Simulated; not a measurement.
# O2LiCr, PBE: a self-consistent calculation at fixed positions

Program: an electronic-structure code (development build), plane waves with its own PAW datasets. The cell is strained, with displaced atoms. It was generated, and needn't be a real material.

## Input

Lengths are in Å, energies in eV and positions fractional. Keys for the starting density, mixing and convergence are left out.

```yaml
crystal:
  lattice:
    - [2.817162, -0.002235, -0.005712]
    - [-1.410516, 2.438415, 0.001882]
    - [-0.00818, -1.626727, 4.67051]
  atoms:
    - { symbol: O, position: [0.184977, 0.448426, 0.804697] }
    - { symbol: O, position: [0.76771, 0.576265, 0.282221] }
    - { symbol: Li, position: [0.989753, 0.051071, 0.980128] }
    - { symbol: Cr, position: [0.566997, 0.016433, 0.490353] }
kpoints:
  mp_grid: { grid: [7, 8, 4], shift: [0.5, 0.5, 0.0] }
magnetization:
  spin_polarized: false
scf:
  occupations: { method: cold, width: 0.0175 }
  lower_state_search: "off"
hamiltonian:
  pseudopotentials: { kind: paw }
  xc: pbe
basis:
  ecutwfc: 420
```

## Result

- Free energy: -4717.7262 eV per cell, -1179.4315 eV per atom (its zero depends on the PAW datasets)
- Energy extrapolated to zero smearing: -4717.7262 eV per cell
- Valence electrons: 29
- k-points at the start of the run: 112
- Spin: not polarised

Electrons near each atom are the smooth valence density's integral over a sphere (radii in Å: O 0.95, Li 1.40, Cr 1.40). The spheres may overlap, only waves up to 11 Å⁻¹ are summed, and the values aren't ionic charges.

| Atom | Electrons |
|---|---|
| O 1 | 5.75 |
| O 2 | 5.84 |
| Li 3 | 5.32 |
| Cr 4 | 14.63 |

Long-wave Fourier components of the smooth valence density, as the integral over the cell of the density times exp(-iG·r), in electrons:

| h k l | d, Å | Re | Im |
|---|---|---|---|
| 0 0 1 | 4.670 | -8.39 | -0.53 |
| 1 -1 0 | 2.406 | -4.93 | 3.41 |
| 0 1 -1 | 2.402 | -9.63 | -0.09 |
| 1 0 0 | 2.400 | -3.60 | 3.61 |
| 0 0 2 | 2.335 | 3.10 | 5.19 |
| 1 0 -1 | 2.305 | 2.17 | -6.48 |
| 1 -1 1 | 2.303 | 1.79 | -0.82 |
| 0 1 0 | 2.301 | 2.53 | -0.82 |
| 1 -1 -1 | 2.005 | 12.9 | 0.82 |
| 0 1 -2 | 2.001 | 12.2 | 0.06 |
| 1 0 1 | 1.997 | 13.6 | -2.78 |
| 1 0 -2 | 1.843 | -5.37 | 1.48 |
| 0 1 1 | 1.838 | -2.96 | -0.61 |
| 1 -1 2 | 1.838 | -6.23 | 2.54 |

This state isn't known to be the ground state. Spin polarisation was switched off, and a magnetic state may lie much lower.
